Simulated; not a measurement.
# MgB2, r2SCAN: a self-consistent calculation at fixed positions

Program: an electronic-structure code (development build), plane waves with its own PAW datasets. The cell is a known structure type with other elements put in, at an estimated volume, with no exact symmetry. It was generated, and needn't be a real material.

## Input

Lengths are in Å, energies in eV and positions fractional. Keys for the starting density, mixing and convergence are left out.

```yaml
crystal:
  lattice:
    - [3.19662873, -0.08869812, 0.00124318]
    - [-1.67512905, 2.83960638, 0.03705509]
    - [0.00141991, 0.04968182, 3.5249458]
  atoms:
    - { symbol: Mg, position: [0.972739, 0.013536, 0.992277] }
    - { symbol: B, position: [0.334581, 0.665362, 0.4937] }
    - { symbol: B, position: [0.664834, 0.34545, 0.500526] }
kpoints:
  mp_grid: { grid: [7, 6, 5], shift: [0.0, 0.0, 0.5] }
magnetization:
  spin_polarized: false
scf:
  occupations: { method: gaussian, width: 0.0502 }
  lower_state_search: "off"
hamiltonian:
  pseudopotentials: { kind: paw }
  xc: r2scan
basis:
  ecutwfc: 500
```

## Result

- Free energy: -2239.7761 eV per cell, -746.5920 eV per atom (its zero depends on the PAW datasets)
- Energy extrapolated to zero smearing: -2239.7754 eV per cell
- Valence electrons: 16
- k-points at the start of the run: 106
- Spin: not polarised

Electrons near each atom are the smooth valence density's integral over a sphere (radii in Å: Mg 1.40, B 1.15). The spheres may overlap, only waves up to 11 Å⁻¹ are summed, and the values aren't ionic charges.

| Atom | Electrons |
|---|---|
| Mg 1 | 9.16 |
| B 2 | 3.00 |
| B 3 | 2.99 |

Long-wave Fourier components of the smooth valence density, as its integral over the cell times exp(-iG·r), in electrons:

| h k l | d, Å | Re | Im |
|---|---|---|---|
| 0 0 1 | 3.524 | 4.03 | 0.31 |
| 1 -1 0 | 2.840 | 5.52 | 1.73 |
| 0 1 0 | 2.791 | 5.48 | -0.54 |
| 1 0 0 | 2.708 | 5.47 | 1.16 |
| 1 -1 -1 | 2.225 | 6.62 | 1.27 |
| 0 1 1 | 2.218 | 6.91 | -0.24 |
| 1 -1 1 | 2.198 | 6.45 | 1.86 |
| 1 0 1 | 2.163 | 6.50 | 1.33 |
| 0 1 -1 | 2.159 | 6.64 | -0.84 |
| 1 0 -1 | 2.132 | 6.56 | 0.72 |
| 0 0 2 | 1.762 | 5.79 | 0.53 |
| 1 -2 0 | 1.648 | 4.86 | 1.69 |
| 2 -1 0 | 1.597 | 4.47 | 2.02 |
| 1 1 0 | 1.571 | 4.84 | 0.41 |

This state isn't known to be the ground state.
